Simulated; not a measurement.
# Br4La8, r2SCAN: a self-consistent calculation at fixed positions

Program: an electronic-structure code (development build), plane waves with its own PAW datasets. The cell is a known structure type with other elements put in, then strained and with its atoms displaced. It was generated, and needn't be a real material.

## Input

Lengths are in Å, energies in eV and positions fractional. Keys for the starting density, mixing and convergence are left out.

```yaml
crystal:
  lattice:
    - [7.200057, 0.120991, 0.091285]
    - [0.12233, 7.065762, 0.11874]
    - [-1.095632, 0.100019, 7.191706]
  atoms:
    - { symbol: Br, position: [0.263607, 0.037168, 0.198886] }
    - { symbol: Br, position: [0.723686, 0.56142, 0.286703] }
    - { symbol: Br, position: [0.721266, 0.949318, 0.790603] }
    - { symbol: Br, position: [0.280325, 0.467059, 0.700864] }
    - { symbol: La, position: [0.06567, 0.349497, 0.335988] }
    - { symbol: La, position: [0.947693, 0.851858, 0.177342] }
    - { symbol: La, position: [0.918259, 0.652475, 0.678049] }
    - { symbol: La, position: [0.082062, 0.127625, 0.830041] }
    - { symbol: La, position: [0.434877, 0.749104, 0.501076] }
    - { symbol: La, position: [0.552817, 0.260821, 0.022439] }
    - { symbol: La, position: [0.557609, 0.246713, 0.527007] }
    - { symbol: La, position: [0.434379, 0.750794, 0.983756] }
kpoints:
  mp_grid: { grid: [3, 3, 3], shift: [0.5, 0.0, 0.0] }
magnetization:
  spin_polarized: false
scf:
  occupations: { method: fermi_dirac, width: 0.0854 }
  lower_state_search: "off"
hamiltonian:
  pseudopotentials: { kind: paw }
  xc: r2scan
basis:
  ecutwfc: 500
```

## Result

- Free energy: -61296.5244 eV per cell, -5108.0437 eV per atom (its zero depends on the PAW datasets)
- Energy extrapolated to zero smearing: -61296.3835 eV per cell
- Valence electrons: 116
- k-points at the start of the run: 14
- Spin: not polarised

Electrons near each atom are the smooth valence density's integral over a sphere (radii in Å: Br 1.40, La 1.40). The spheres may overlap, only waves up to 11 Å⁻¹ are summed, and the values aren't ionic charges.

| Atom | Electrons |
|---|---|
| Br 1 | 6.45 |
| Br 2 | 6.36 |
| Br 3 | 6.40 |
| Br 4 | 6.40 |
| La 5 | 8.30 |
| La 6 | 8.36 |
| La 7 | 8.33 |
| La 8 | 8.31 |
| La 9 | 8.35 |
| La 10 | 8.30 |
| La 11 | 8.32 |
| La 12 | 8.34 |

Long-wave Fourier components of the smooth valence density, as its integral over the cell times exp(-iG·r), in electrons:

| h k l | d, Å | Re | Im |
|---|---|---|---|
| 0 0 1 | 7.202 | -0.05 | 1.43 |
| 1 0 0 | 7.128 | -4.53 | -1.86 |
| 0 1 0 | 7.060 | 0.87 | 2.35 |
| 1 0 -1 | 5.459 | 0.25 | 1.29 |
| 0 1 1 | 5.126 | 12.4 | 0.68 |
| 1 1 0 | 5.115 | -2.59 | -0.71 |
| 0 1 -1 | 4.961 | 14.1 | -0.01 |
| 1 -1 0 | 4.922 | 6.03 | -2.28 |
| 1 0 1 | 4.747 | -0.30 | -3.02 |
| 1 1 -1 | 4.329 | 16.5 | -0.25 |
| 1 -1 -1 | 4.309 | 16.2 | -2.27 |
| 1 1 1 | 4.029 | -3.27 | -1.03 |
| 1 -1 1 | 3.856 | -3.56 | -1.86 |
| 0 0 2 | 3.601 | -4.00 | -2.41 |

This state isn't known to be the ground state.
